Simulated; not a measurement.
# Te4Bi2Sn, PBE: a self-consistent calculation at fixed positions

Program: an electronic-structure code (development build), plane waves with its own PAW datasets. The cell is a known structure type with other elements put in, at an estimated volume. It was generated, and needn't be a real material.

## Input

Lengths are in Å, energies in eV and positions fractional. Keys for the starting density, mixing and convergence are left out.

```yaml
crystal:
  lattice:
    - [4.390409, 0.0, 0.0]
    - [-2.195204, 3.802207, 0.0]
    - [-2.195204, 1.267402, 13.403744]
  atoms:
    - { symbol: Te, position: [0.289, 0.711, 0.867] }
    - { symbol: Te, position: [0.711, 0.289, 0.133] }
    - { symbol: Bi, position: [0.425, 0.575, 0.275] }
    - { symbol: Bi, position: [0.575, 0.425, 0.725] }
    - { symbol: Sn, position: [0.0, 0.0, 0.0] }
    - { symbol: Te, position: [0.136, 0.864, 0.408] }
    - { symbol: Te, position: [0.864, 0.136, 0.592] }
kpoints:
  mp_grid: { grid: [5, 5, 2], shift: [0.0, 0.0, 0.5] }
magnetization:
  spin_polarized: false
scf:
  occupations: { method: cold, width: 0.2763 }
  lower_state_search: "off"
hamiltonian:
  pseudopotentials: { kind: paw }
  xc: pbe
basis:
  ecutwfc: 420
```

## Result

- Free energy: -58738.6442 eV per cell, -8391.2349 eV per atom (its zero depends on the PAW datasets)
- Energy extrapolated to zero smearing: -58738.6442 eV per cell
- Valence electrons: 108
- k-points at the start of the run: 15
- Spin: not polarised

Electrons near each atom are the smooth valence density's integral over a sphere (radii in Å: Te 1.40, Bi 1.40, Sn 1.40). The spheres may overlap, only waves up to 11 Å⁻¹ are summed, and the values aren't ionic charges.

| Atom | Electrons |
|---|---|
| Te 1 | 14.14 |
| Te 2 | 14.14 |
| Bi 3 | 12.71 |
| Bi 4 | 12.71 |
| Sn 5 | 12.10 |
| Te 6 | 14.03 |
| Te 7 | 14.03 |

Long-wave Fourier components of the smooth valence density, as its integral over the cell times exp(-iG·r), in electrons:

| h k l | d, Å | Re | Im |
|---|---|---|---|
| 0 0 1 | 13.404 | 3.82 | 0.00 |
| 0 0 2 | 6.702 | -3.64 | 0.00 |
| 0 0 3 | 4.468 | 4.61 | 0.00 |
| 1 0 0 | 3.785 | 1.61 | 0.00 |
| 1 -1 -1 | 3.785 | 1.61 | 0.00 |
| 0 1 0 | 3.785 | 1.61 | 0.00 |
| 1 -1 0 | 3.736 | -1.81 | 0.00 |
| 0 1 1 | 3.736 | -1.81 | 0.00 |
| 1 0 -1 | 3.736 | -1.81 | 0.00 |
| 1 0 1 | 3.556 | -5.13 | 0.00 |
| 0 1 -1 | 3.556 | -5.13 | 0.00 |
| 1 -1 -2 | 3.556 | -5.13 | 0.00 |
| 1 -1 1 | 3.437 | -6.98 | 0.00 |
| 0 1 2 | 3.437 | -6.98 | 0.00 |

This state isn't known to be the ground state.
